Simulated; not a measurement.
# Ag4Sc, a composed functional: a self-consistent calculation at fixed positions

Program: an electronic-structure code (development build), plane waves with its own PAW datasets. The cell is a slab in vacuum. It was generated, and needn't be a real material.

## Input

Lengths are in Å, energies in eV and positions fractional. Keys for the starting density, mixing and convergence are left out.

```yaml
crystal:
  lattice:
    - [5.062269, 0.0, 0.0]
    - [0.834439, -5.073419, 0.0]
    - [0.0, 0.0, 19.72627328]
  atoms:
    - { symbol: Ag, position: [0.891092, 0.042953, 0.56910259] }
    - { symbol: Ag, position: [0.942292, 0.527685, 0.48926756] }
    - { symbol: Ag, position: [0.525567, 0.291228, 0.46199005] }
    - { symbol: Ag, position: [0.377625, 0.767543, 0.52919762] }
    - { symbol: Sc, position: [0.023383, 0.040405, 0.43089741] }
kpoints:
  mp_grid: { grid: [4, 4, 1], shift: [0.5, 0.0, 0.0] }
magnetization:
  spin_polarized: false
scf:
  occupations: { method: fermi_dirac }
  lower_state_search: "off"
hamiltonian:
  pseudopotentials: { kind: paw }
  xc: { exchange: { b88: 0.76, pbe: 0.24 }, correlation: pbesol }
efield:
  axis: 3
  dipole_correction: true
  amplitude: -0.025
basis:
  ecutwfc: 420
```

## Result

- Free energy: -32594.0349 eV per cell, -6518.8070 eV per atom (its zero depends on the PAW datasets)
- Energy extrapolated to zero smearing: -32593.9740 eV per cell
- Valence electrons: 87
- k-points at the start of the run: 8
- Spin: not polarised

Electrons near each atom are the smooth valence density's integral over a sphere (radii in Å: Ag 1.40, Sc 1.40). The spheres may overlap, only waves up to 11 Å⁻¹ are summed, and the values aren't ionic charges.

| Atom | Electrons |
|---|---|
| Ag 1 | 17.97 |
| Ag 2 | 18.09 |
| Ag 3 | 18.07 |
| Ag 4 | 18.00 |
| Sc 5 | 9.42 |

Long-wave Fourier components of the smooth valence density, as its integral over the cell times exp(-iG·r), in electrons:

| h k l | d, Å | Re | Im |
|---|---|---|---|
| 0 0 1 | 19.726 | -82.4 | 1.12 |
| 0 0 2 | 9.863 | 69.7 | -1.81 |
| 0 0 3 | 6.575 | -52.0 | 1.70 |
| 0 1 0 | 5.073 | 5.44 | -3.31 |
| 1 0 0 | 4.995 | 8.37 | 6.05 |
| 0 0 4 | 4.932 | 33.0 | -0.65 |
| 0 1 1 | 4.913 | -8.91 | 8.06 |
| 0 1 -1 | 4.913 | 2.17 | -3.07 |
| 1 0 1 | 4.842 | -8.69 | -2.77 |
| 1 0 -1 | 4.842 | -5.36 | -7.78 |
| 0 1 2 | 4.512 | 8.36 | -10.5 |
| 0 1 -2 | 4.512 | -12.8 | 9.88 |
| 1 0 2 | 4.456 | 5.95 | -1.21 |
| 1 0 -2 | 4.456 | 0.91 | 7.56 |

This state isn't known to be the ground state.
